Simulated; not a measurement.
# H2Br2, a composed functional: a self-consistent calculation at fixed positions

Program: an electronic-structure code (development build), plane waves with its own PAW datasets. The cell is a known structure type with other elements put in, at an estimated volume, with no exact symmetry. It was generated, and needn't be a real material.

## Input

Lengths are in Å, energies in eV and positions fractional. Keys for the starting density, mixing and convergence are left out.

```yaml
crystal:
  lattice:
    - [-2.80732246, 0.02560984, 2.84017966]
    - [2.99830933, -0.08425551, 3.03116754]
    - [-0.10986434, 5.70798779, -0.05864567]
  atoms:
    - { symbol: H, position: [0.980265, 0.983437, 0.026606] }
    - { symbol: H, position: [0.519983, 0.51775, 0.516382] }
    - { symbol: Br, position: [0.970067, 0.987511, 0.517062] }
    - { symbol: Br, position: [0.47745, 0.504403, 0.005697] }
kpoints:
  mp_grid: { grid: [5, 4, 3], shift: [0.5, 0.5, 0.0] }
magnetization:
  spin_polarized: false
scf:
  occupations: { method: fermi_dirac }
  lower_state_search: "off"
hamiltonian:
  pseudopotentials: { kind: paw }
  xc: { exchange: b88, correlation: none }
basis:
  ecutwfc: 420
```

## Result

- Free energy: -5522.5455 eV per cell, -1380.6364 eV per atom (its zero depends on the PAW datasets)
- Energy extrapolated to zero smearing: -5522.5143 eV per cell
- Valence electrons: 16
- k-points at the start of the run: 30
- Spin: not polarised

Electrons near each atom are the smooth valence density's integral over a sphere (radii in Å: H 0.66, Br 1.40). The spheres may overlap, only waves up to 11 Å⁻¹ are summed, and the values aren't ionic charges.

| Atom | Electrons |
|---|---|
| H 1 | 0.37 |
| H 2 | 0.37 |
| Br 3 | 5.74 |
| Br 4 | 5.75 |

Long-wave Fourier components of the smooth valence density, as its integral over the cell times exp(-iG·r), in electrons:

| h k l | d, Å | Re | Im |
|---|---|---|---|
| 0 0 1 | 5.704 | 0.03 | 0.33 |
| 0 1 0 | 4.261 | -0.01 | 0.64 |
| 1 0 0 | 3.993 | -0.04 | 0.37 |
| 0 1 -1 | 3.482 | -5.87 | -0.52 |
| 0 1 1 | 3.349 | -5.57 | 0.14 |
| 1 0 1 | 3.292 | -5.38 | -0.79 |
| 1 0 -1 | 3.251 | -5.12 | -1.36 |
| 1 1 0 | 2.931 | 6.11 | 0.98 |
| 1 -1 0 | 2.897 | 6.05 | 0.71 |
| 0 0 2 | 2.852 | 5.83 | -0.97 |
| 1 1 -1 | 2.626 | 0.08 | -0.21 |
| 1 -1 1 | 2.622 | -0.01 | 0.26 |
| 1 1 1 | 2.587 | 0.03 | 0.02 |
| 1 -1 -1 | 2.545 | 0.01 | 0.01 |

This state isn't known to be the ground state.
